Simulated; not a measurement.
# Co3SmB2, r2SCAN: a self-consistent calculation at fixed positions

Program: an electronic-structure code (development build), plane waves with its own PAW datasets. The cell is disordered. It was generated, and needn't be a real material.

## Input

Lengths are in Å, energies in eV and positions fractional. Keys for the starting density, mixing and convergence are left out.

```yaml
crystal:
  lattice:
    - [3.917324, -0.378666, 0.241906]
    - [-0.248321, 4.55264, -0.086844]
    - [0.528202, -1.150891, 4.165339]
  atoms:
    - { symbol: Co, position: [0.467039, 0.394172, 0.478758] }
    - { symbol: Co, position: [0.785461, 0.08119, 0.601219] }
    - { symbol: Co, position: [0.133789, 0.227879, 0.984905] }
    - { symbol: Sm, position: [0.753795, 0.689911, 0.009074] }
    - { symbol: B, position: [0.171325, 0.632237, 0.326465] }
    - { symbol: B, position: [0.322314, 0.835911, 0.692538] }
kpoints:
  mp_grid: { grid: [5, 4, 5], shift: [0.5, 0.5, 0.0] }
magnetization:
  spin_polarized: false
scf:
  occupations: { method: gaussian, width: 0.1329 }
  lower_state_search: standard
hamiltonian:
  pseudopotentials: { kind: paw }
  xc: r2scan
basis:
  ecutwfc: 500
```

## Result

- Free energy: -23957.8275 eV per cell, -3992.9713 eV per atom (its zero depends on the PAW datasets)
- Energy extrapolated to zero smearing: -23957.7754 eV per cell
- Valence electrons: 73
- k-points at the start of the run: 50
- Spin: not polarised

Electrons near each atom are the smooth valence density's integral over a sphere (radii in Å: Co 1.39, Sm 1.40, B 1.15). The spheres may overlap, only waves up to 11 Å⁻¹ are summed, and the values aren't ionic charges.

| Atom | Electrons |
|---|---|
| Co 1 | 17.01 |
| Co 2 | 16.95 |
| Co 3 | 17.12 |
| Sm 4 | 14.09 |
| B 5 | 2.98 |
| B 6 | 3.06 |

Long-wave Fourier components of the smooth valence density, as its integral over the cell times exp(-iG·r), in electrons:

| h k l | d, Å | Re | Im |
|---|---|---|---|
| 0 1 0 | 4.345 | -1.35 | -16.5 |
| 0 0 1 | 4.107 | -1.88 | 7.46 |
| 1 0 0 | 3.841 | -0.96 | 7.65 |
| 0 1 -1 | 3.484 | -4.86 | -2.35 |
| 1 0 1 | 3.079 | 12.5 | -4.16 |
| 1 -1 0 | 3.029 | 23.6 | 10.5 |
| 1 -1 1 | 2.926 | 2.55 | -3.84 |
| 1 1 0 | 2.747 | 1.70 | 6.39 |
| 0 1 1 | 2.653 | 3.73 | 15.4 |
| 1 0 -1 | 2.594 | 22.9 | -10.1 |
| 1 1 -1 | 2.334 | -24.2 | -28.4 |
| 1 1 1 | 2.236 | -26.7 | -21.2 |
| 0 2 -1 | 2.175 | -26.0 | -11.4 |
| 0 2 0 | 2.172 | -6.42 | -5.60 |

This state isn't known to be the ground state.
